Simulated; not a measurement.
# Cl4Ba2Ag2S2Sc2I2As2O2, r2SCAN: a self-consistent calculation at fixed positions

Program: an electronic-structure code (development build), plane waves with its own PAW datasets. The cell is a stack of two films. It was generated, and needn't be a real material.

## Input

Lengths are in Å, energies in eV and positions fractional. Keys for the starting density, mixing and convergence are left out.

```yaml
crystal:
  lattice:
    - [9.024398, -0.031248, 0.058378]
    - [-0.01482, 4.263225, -0.000138]
    - [0.077546, -0.000387, 12.138021]
  atoms:
    - { symbol: Cl, position: [0.331842, 0.44211, 0.131926] }
    - { symbol: Cl, position: [0.848308, 0.901771, 0.335983] }
    - { symbol: Cl, position: [0.454265, 0.858156, 0.346418] }
    - { symbol: Cl, position: [0.973956, 0.390528, 0.143929] }
    - { symbol: Ba, position: [0.629797, 0.413782, 0.17228] }
    - { symbol: Ba, position: [0.16129, 0.906367, 0.27478] }
    - { symbol: Ag, position: [0.398434, 0.341061, 0.518832] }
    - { symbol: Ag, position: [0.905346, 0.361089, 0.510126] }
    - { symbol: S, position: [0.650455, 0.905239, 0.044506] }
    - { symbol: S, position: [0.155606, 0.385025, 0.438378] }
    - { symbol: Sc, position: [0.589045, 0.581507, 0.700401] }
    - { symbol: Sc, position: [0.309897, 0.106213, 0.891343] }
    - { symbol: I, position: [0.92815, 0.20629, 0.708356] }
    - { symbol: I, position: [0.924575, 0.579911, 0.897805] }
    - { symbol: As, position: [0.102338, 0.624221, 0.703683] }
    - { symbol: As, position: [0.759479, 0.144752, 0.88521] }
    - { symbol: O, position: [0.430202, 0.151994, 0.706021] }
    - { symbol: O, position: [0.425101, 0.633834, 0.901192] }
kpoints:
  mp_grid: { grid: [2, 4, 2], shift: [0.5, 0.0, 0.0] }
magnetization:
  spin_polarized: false
scf:
  occupations: { method: fermi_dirac, width: 0.1256 }
  lower_state_search: "off"
hamiltonian:
  pseudopotentials: { kind: paw }
  xc: r2scan
basis:
  ecutwfc: 500
```

## Result

- Free energy: -63492.8201 eV per cell, -3527.3789 eV per atom (its zero depends on the PAW datasets)
- Energy extrapolated to zero smearing: -63492.6709 eV per cell
- Valence electrons: 196
- k-points at the start of the run: 8
- Spin: not polarised

Electrons near each atom are the smooth valence density's integral over a sphere (radii in Å: Cl 1.28, Ba 1.40, Ag 1.40, S 1.32, Sc 1.40, I 1.40, As 1.40, O 0.95). The spheres may overlap, only waves up to 11 Å⁻¹ are summed, and the values aren't ionic charges.

| Atom | Electrons |
|---|---|
| Cl 1 | 6.28 |
| Cl 2 | 6.21 |
| Cl 3 | 6.24 |
| Cl 4 | 6.25 |
| Ba 5 | 7.50 |
| Ba 6 | 7.44 |
| Ag 7 | 17.90 |
| Ag 8 | 18.05 |
| S 9 | 5.44 |
| S 10 | 5.41 |
| Sc 11 | 9.09 |
| Sc 12 | 9.04 |
| I 13 | 15.38 |
| I 14 | 15.24 |
| As 15 | 14.00 |
| As 16 | 14.22 |
| O 17 | 5.47 |
| O 18 | 5.47 |

Long-wave Fourier components of the smooth valence density, as its integral over the cell times exp(-iG·r), in electrons:

| h k l | d, Å | Re | Im |
|---|---|---|---|
| 0 0 1 | 12.137 | -8.53 | 35.3 |
| 1 0 0 | 9.024 | 17.5 | 7.61 |
| 1 0 1 | 7.287 | -13.2 | 27.9 |
| 1 0 -1 | 7.197 | 4.18 | 1.40 |
| 0 0 2 | 6.069 | -3.42 | 8.60 |
| 1 0 2 | 5.066 | -14.8 | 5.95 |
| 1 0 -2 | 5.006 | -3.23 | -2.29 |
| 2 0 0 | 4.512 | 20.9 | 41.8 |
| 0 1 0 | 4.263 | -29.5 | -31.3 |
| 2 0 1 | 4.247 | -32.7 | 0.85 |
| 2 0 -1 | 4.211 | -6.48 | -24.7 |
| 0 0 3 | 4.046 | -17.7 | 8.79 |
| 0 1 1 | 4.022 | 24.0 | 8.45 |
| 0 1 -1 | 4.022 | 0.74 | 27.7 |

This state isn't known to be the ground state.
